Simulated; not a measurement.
# BaAg2Se2, r2SCAN: a self-consistent calculation at fixed positions

Program: an electronic-structure code (development build), plane waves with its own PAW datasets. The cell is a known structure type with other elements put in, then strained and with its atoms displaced. It was generated, and needn't be a real material.

## Input

Lengths are in Å, energies in eV and positions fractional. Keys for the starting density, mixing and convergence are left out.

```yaml
crystal:
  lattice:
    - [4.598063, 0.052125, 0.098486]
    - [-2.25389, 3.966041, -0.129834]
    - [0.161539, -0.152635, 7.452699]
  atoms:
    - { symbol: Ba, position: [0.999568, 0.999035, 0.992854] }
    - { symbol: Ag, position: [0.353348, 0.678491, 0.627136] }
    - { symbol: Ag, position: [0.666951, 0.344352, 0.378008] }
    - { symbol: Se, position: [0.36226, 0.696337, 0.247032] }
    - { symbol: Se, position: [0.658668, 0.319315, 0.751604] }
kpoints:
  mp_grid: { grid: [5, 5, 3], shift: [0.0, 0.0, 0.0] }
magnetization:
  spin_polarized: false
scf:
  occupations: { method: fermi_dirac, width: 0.0407 }
  lower_state_search: "off"
hamiltonian:
  pseudopotentials: { kind: paw }
  xc: r2scan
basis:
  ecutwfc: 500
```

## Result

- Free energy: -32133.6897 eV per cell, -6426.7379 eV per atom (its zero depends on the PAW datasets)
- Energy extrapolated to zero smearing: -32133.6897 eV per cell
- Valence electrons: 80
- k-points at the start of the run: 38
- Spin: not polarised

Electrons near each atom are the smooth valence density's integral over a sphere (radii in Å: Ba 1.40, Ag 1.40, Se 1.40). The spheres may overlap, only waves up to 11 Å⁻¹ are summed, and the values aren't ionic charges.

| Atom | Electrons |
|---|---|
| Ba 1 | 7.37 |
| Ag 2 | 17.94 |
| Ag 3 | 17.93 |
| Se 4 | 15.04 |
| Se 5 | 15.07 |

Long-wave Fourier components of the smooth valence density, as its integral over the cell times exp(-iG·r), in electrons:

| h k l | d, Å | Re | Im |
|---|---|---|---|
| 0 0 1 | 7.443 | -16.5 | 0.75 |
| 1 0 0 | 4.023 | -26.5 | 2.07 |
| 0 1 0 | 3.989 | -19.2 | 1.57 |
| 1 -1 0 | 3.940 | -21.3 | 0.10 |
| 0 0 2 | 3.721 | -19.8 | 0.22 |
| 0 1 -1 | 3.578 | 9.11 | -0.48 |
| 1 -1 1 | 3.569 | 16.1 | 0.01 |
| 1 0 1 | 3.565 | 12.4 | -0.79 |
| 1 0 -1 | 3.514 | 17.9 | -1.26 |
| 0 1 1 | 3.457 | 19.0 | -0.13 |
| 1 -1 -1 | 3.402 | 9.86 | 0.86 |
| 1 -1 2 | 2.787 | 35.7 | -0.35 |
| 0 1 -2 | 2.779 | -10.7 | 0.15 |
| 1 0 2 | 2.756 | -5.15 | 1.51 |

This state isn't known to be the ground state.
